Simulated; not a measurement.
# As3Cd3Ca3, r2SCAN: a self-consistent calculation at fixed positions

Program: an electronic-structure code (development build), plane waves with its own PAW datasets. The cell is a known structure type with other elements put in, then strained and with its atoms displaced. It was generated, and needn't be a real material.

## Input

Lengths are in Å, energies in eV and positions fractional. Keys for the starting density, mixing and convergence are left out.

```yaml
crystal:
  lattice:
    - [7.404819, 0.112604, 0.134127]
    - [-3.604892, 6.365617, -0.01015]
    - [0.079467, 0.038937, 4.353774]
  atoms:
    - { symbol: As, position: [0.33698, 0.664906, 0.01] }
    - { symbol: As, position: [0.64092, 0.31324, 0.986433] }
    - { symbol: Cd, position: [0.233871, 0.977222, 0.978966] }
    - { symbol: Cd, position: [0.734001, 0.754105, 0.985538] }
    - { symbol: Cd, position: [0.98906, 0.23846, 0.994661] }
    - { symbol: Ca, position: [0.594371, 0.007831, 0.494151] }
    - { symbol: Ca, position: [0.410958, 0.39815, 0.510984] }
    - { symbol: Ca, position: [0.013637, 0.58543, 0.506783] }
    - { symbol: As, position: [0.023157, 0.035862, 0.528084] }
kpoints:
  mp_grid: { grid: [3, 3, 4], shift: [0.0, 0.0, 0.0] }
magnetization:
  spin_polarized: false
scf:
  occupations: { method: fermi_dirac }
  lower_state_search: "off"
hamiltonian:
  pseudopotentials: { kind: paw }
  xc: r2scan
basis:
  ecutwfc: 500
```

## Result

- Free energy: -44869.3298 eV per cell, -4985.4811 eV per atom (its zero depends on the PAW datasets)
- Energy extrapolated to zero smearing: -44869.2521 eV per cell
- Valence electrons: 135
- k-points at the start of the run: 19
- Spin: not polarised

Electrons near each atom are the smooth valence density's integral over a sphere (radii in Å: As 1.40, Cd 1.40, Ca 1.40). The spheres may overlap, only waves up to 11 Å⁻¹ are summed, and the values aren't ionic charges.

| Atom | Electrons |
|---|---|
| As 1 | 14.15 |
| As 2 | 14.12 |
| Cd 3 | 18.83 |
| Cd 4 | 18.78 |
| Cd 5 | 18.85 |
| Ca 6 | 8.45 |
| Ca 7 | 8.48 |
| Ca 8 | 8.40 |
| As 9 | 14.16 |

Long-wave Fourier components of the smooth valence density, as its integral over the cell times exp(-iG·r), in electrons:

| h k l | d, Å | Re | Im |
|---|---|---|---|
| 1 0 0 | 6.495 | 10.1 | -2.29 |
| 0 1 0 | 6.419 | 15.2 | -2.42 |
| 1 -1 0 | 6.329 | 11.6 | 3.37 |
| 0 0 1 | 4.351 | 39.7 | 7.10 |
| 1 1 0 | 3.753 | 15.7 | -18.1 |
| 2 -1 0 | 3.699 | 5.38 | 18.6 |
| 1 0 1 | 3.684 | -4.68 | 4.59 |
| 1 -2 0 | 3.657 | 11.0 | -14.0 |
| 0 1 1 | 3.630 | 0.46 | 7.96 |
| 1 -1 1 | 3.624 | 0.38 | 4.61 |
| 0 1 -1 | 3.574 | -1.44 | 1.69 |
| 1 0 -1 | 3.550 | -4.52 | -0.16 |
| 1 -1 -1 | 3.549 | -5.46 | -2.38 |
| 2 0 0 | 3.247 | 0.09 | -8.99 |

This state isn't known to be the ground state.
